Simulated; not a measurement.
# PtSnHf, PBE: a self-consistent calculation at fixed positions

Program: an electronic-structure code (development build), plane waves with its own PAW datasets. The cell is strained, with displaced atoms. It was generated, and needn't be a real material.

## Input

Lengths are in Å, energies in eV and positions fractional. Keys for the starting density, mixing and convergence are left out.

```yaml
crystal:
  lattice:
    - [-0.009959, 3.281382, 3.259107]
    - [3.262045, 0.005759, 3.24339]
    - [3.252772, 3.25639, 0.015032]
  atoms:
    - { symbol: Pt, position: [0.525028, 0.495501, 0.501493] }
    - { symbol: Sn, position: [0.966371, 0.0008, 0.021217] }
    - { symbol: Hf, position: [0.237584, 0.229907, 0.253883] }
kpoints:
  mp_grid: { grid: [5, 5, 5], shift: [0.5, 0.5, 0.0] }
magnetization:
  spin_polarized: false
scf:
  occupations: { method: fermi_dirac }
  lower_state_search: "off"
hamiltonian:
  pseudopotentials: { kind: paw }
  xc: pbe
basis:
  ecutwfc: 420
```

## Result

- Free energy: -34269.2747 eV per cell, -11423.0916 eV per atom (its zero depends on the PAW datasets)
- Energy extrapolated to zero smearing: -34269.2411 eV per cell
- Valence electrons: 58
- k-points at the start of the run: 63
- Spin: not polarised

Electrons near each atom are the smooth valence density's integral over a sphere (radii in Å: Pt 1.40, Sn 1.40, Hf 1.40). The spheres may overlap, only waves up to 11 Å⁻¹ are summed, and the values aren't ionic charges.

| Atom | Electrons |
|---|---|
| Pt 1 | 16.94 |
| Sn 2 | 12.42 |
| Hf 3 | 24.07 |

Long-wave Fourier components of the smooth valence density, as the integral over the cell of the density times exp(-iG·r), in electrons:

| h k l | d, Å | Re | Im |
|---|---|---|---|
| 1 0 0 | 3.781 | -1.81 | -15.6 |
| 1 1 1 | 3.765 | -6.71 | 21.8 |
| 0 1 0 | 3.756 | -0.78 | -19.9 |
| 0 0 1 | 3.742 | -3.82 | -20.8 |
| 1 0 1 | 3.266 | 1.95 | -2.27 |
| 0 1 1 | 3.262 | 2.11 | -2.86 |
| 1 1 0 | 3.244 | 2.16 | -3.46 |
| 1 -1 0 | 2.315 | 28.1 | -0.81 |
| 2 1 1 | 2.312 | 27.3 | 3.02 |
| 1 1 2 | 2.301 | 28.0 | 0.64 |
| 1 0 -1 | 2.300 | 27.7 | 2.37 |
| 1 2 1 | 2.300 | 27.5 | 3.79 |
| 0 1 -1 | 2.291 | 27.9 | 3.19 |
| 2 0 1 | 1.976 | -2.56 | 15.2 |

This state isn't known to be the ground state.
